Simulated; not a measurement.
# Sn2Cd2S8Li4, LDA: a self-consistent calculation at fixed positions

Program: an electronic-structure code (development build), plane waves with its own PAW datasets. The cell is strained, with displaced atoms. It was generated, and needn't be a real material.

## Input

Lengths are in Å, energies in eV and positions fractional. Keys for the starting density, mixing and convergence are left out.

```yaml
crystal:
  lattice:
    - [7.828084, -0.028931, -0.035101]
    - [-0.025341, 6.991757, 0.00404]
    - [-0.028628, 0.003762, 6.479735]
  atoms:
    - { symbol: Sn, position: [0.497644, 0.18278, 0.801374] }
    - { symbol: Sn, position: [0.026415, 0.829246, 0.293217] }
    - { symbol: Cd, position: [0.463093, 0.811406, 0.318496] }
    - { symbol: Cd, position: [0.99842, 0.125036, 0.780944] }
    - { symbol: S, position: [0.493154, 0.239593, 0.212851] }
    - { symbol: S, position: [0.012988, 0.772233, 0.66088] }
    - { symbol: S, position: [0.525763, 0.846739, 0.652827] }
    - { symbol: S, position: [0.986762, 0.143681, 0.196763] }
    - { symbol: S, position: [0.268577, 0.382125, 0.672727] }
    - { symbol: S, position: [0.214852, 0.65063, 0.151849] }
    - { symbol: S, position: [0.739797, 0.355115, 0.666788] }
    - { symbol: S, position: [0.729688, 0.64294, 0.181277] }
    - { symbol: Li, position: [0.245883, 0.346496, 0.347314] }
    - { symbol: Li, position: [0.212158, 0.685372, 0.809247] }
    - { symbol: Li, position: [0.746169, 0.336558, 0.309159] }
    - { symbol: Li, position: [0.750217, 0.675841, 0.765868] }
kpoints:
  mp_grid: { grid: [3, 3, 3], shift: [0.5, 0.0, 0.5] }
magnetization:
  spin_polarized: false
scf:
  occupations: { method: fermi_dirac, width: 0.0414 }
  lower_state_search: "off"
hamiltonian:
  pseudopotentials: { kind: paw }
  xc: lda
basis:
  ecutwfc: 420
```

## Result

- Free energy: -35767.4823 eV per cell, -2235.4676 eV per atom (its zero depends on the PAW datasets)
- Energy extrapolated to zero smearing: -35767.4823 eV per cell
- Valence electrons: 128
- k-points at the start of the run: 14
- Spin: not polarised

Electrons near each atom are the smooth valence density's integral over a sphere (radii in Å: Sn 1.40, Cd 1.40, S 1.32, Li 1.40). The spheres may overlap, only waves up to 11 Å⁻¹ are summed, and the values aren't ionic charges.

| Atom | Electrons |
|---|---|
| Sn 1 | 12.23 |
| Sn 2 | 12.58 |
| Cd 3 | 18.89 |
| Cd 4 | 18.59 |
| S 5 | 5.19 |
| S 6 | 5.43 |
| S 7 | 5.40 |
| S 8 | 5.32 |
| S 9 | 5.31 |
| S 10 | 5.54 |
| S 11 | 5.30 |
| S 12 | 5.20 |
| Li 13 | 3.18 |
| Li 14 | 3.57 |
| Li 15 | 3.26 |
| Li 16 | 3.09 |

Long-wave Fourier components of the smooth valence density, as the integral over the cell of the density times exp(-iG·r), in electrons:

| h k l | d, Å | Re | Im |
|---|---|---|---|
| 1 0 0 | 7.828 | 0.42 | -5.39 |
| 0 1 0 | 6.992 | 19.5 | 4.71 |
| 0 0 1 | 6.479 | -7.26 | 0.33 |
| 1 -1 0 | 5.234 | 1.52 | 2.93 |
| 1 1 0 | 5.196 | 13.0 | -5.78 |
| 1 0 -1 | 5.013 | 10.0 | -9.60 |
| 1 0 1 | 4.970 | 0.55 | 11.6 |
| 0 1 1 | 4.755 | 33.8 | -7.08 |
| 0 1 -1 | 4.750 | -34.2 | -15.9 |
| 1 -1 -1 | 4.085 | 4.06 | -12.8 |
| 1 1 -1 | 4.064 | 8.11 | 4.46 |
| 1 -1 1 | 4.058 | 3.68 | 5.72 |
| 1 1 1 | 4.043 | -2.79 | 5.20 |
| 2 0 0 | 3.914 | 40.1 | 0.10 |

This state isn't known to be the ground state.
